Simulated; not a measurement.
# Ga4O6, a composed functional: a self-consistent calculation at fixed positions

Program: an electronic-structure code (development build), plane waves with its own PAW datasets. The cell is strained, with displaced atoms. It was generated, and needn't be a real material.

## Input

Lengths are in Å, energies in eV and positions fractional. Keys for the starting density, mixing and convergence are left out.

```yaml
crystal:
  lattice:
    - [0.012091, 3.057321, 0.015503]
    - [6.361031, -1.504347, -0.071327]
    - [1.503624, -0.02322, -5.818613]
  atoms:
    - { symbol: Ga, position: [0.131815, 0.146314, 0.202689] }
    - { symbol: Ga, position: [0.843396, 0.806389, 0.812531] }
    - { symbol: Ga, position: [0.673708, 0.348084, 0.698368] }
    - { symbol: Ga, position: [0.421994, 0.686895, 0.332781] }
    - { symbol: O, position: [0.158477, 0.324814, 0.87258] }
    - { symbol: O, position: [0.847762, 0.702317, 0.102057] }
    - { symbol: O, position: [0.23119, 0.386354, 0.400201] }
    - { symbol: O, position: [0.790002, 0.651512, 0.535623] }
    - { symbol: O, position: [0.468003, 0.958558, 0.75145] }
    - { symbol: O, position: [0.553901, 0.036638, 0.273428] }
kpoints:
  mp_grid: { grid: [5, 2, 2], shift: [0, 0, 0] }
magnetization:
  spin_polarized: false
scf:
  occupations: { method: fermi_dirac }
hamiltonian:
  pseudopotentials: { kind: paw }
  xc: { preset: r2scan0, exx: 0.266 }
basis:
  ecutwfc: 500
```

## Result

The hybrid ran on the mesh above. Its free energy and density were then corrected to a 6×3×3 mesh, by adding the change that an r2SCAN run showed between the two meshes.

- Free energy: -18566.3041 eV per cell, -1856.6304 eV per atom (its zero depends on the PAW datasets)
- Valence electrons: 88
- k-points at the start of the run: 12
- Spin: not polarised

Electrons near each atom are the smooth valence density's integral over a sphere (radii in Å: Ga 1.40, O 0.95). The spheres may overlap, only waves up to 11 Å⁻¹ are summed, and the values aren't ionic charges.

| Atom | Electrons |
|---|---|
| Ga 1 | 13.53 |
| Ga 2 | 13.76 |
| Ga 3 | 12.76 |
| Ga 4 | 13.54 |
| O 5 | 5.83 |
| O 6 | 5.87 |
| O 7 | 5.73 |
| O 8 | 5.94 |
| O 9 | 5.86 |
| O 10 | 5.99 |

Long-wave Fourier components of the smooth valence density, as its integral over the cell times exp(-iG·r), in electrons:

| h k l | d, Å | Re | Im |
|---|---|---|---|
| 0 1 0 | 6.148 | -0.97 | 4.33 |
| 0 0 1 | 5.803 | -4.03 | -0.83 |
| 0 1 1 | 4.904 | 10.5 | -5.10 |
| 0 1 -1 | 3.760 | 9.06 | 2.62 |
| 0 2 0 | 3.074 | -17.8 | 0.92 |
| 0 2 1 | 3.066 | -36.3 | -0.30 |
| 1 0 0 | 2.974 | -3.13 | 5.00 |
| 1 -1 0 | 2.960 | 14.0 | 1.13 |
| 0 1 2 | 2.935 | -21.4 | 2.98 |
| 0 0 2 | 2.901 | -27.1 | 7.38 |
| 1 -1 -1 | 2.717 | -8.53 | 2.09 |
| 1 0 1 | 2.705 | -8.37 | 1.55 |
| 1 0 -1 | 2.591 | 30.0 | -1.65 |
| 1 -1 1 | 2.563 | 21.5 | -6.23 |

This state isn't known to be the ground state.
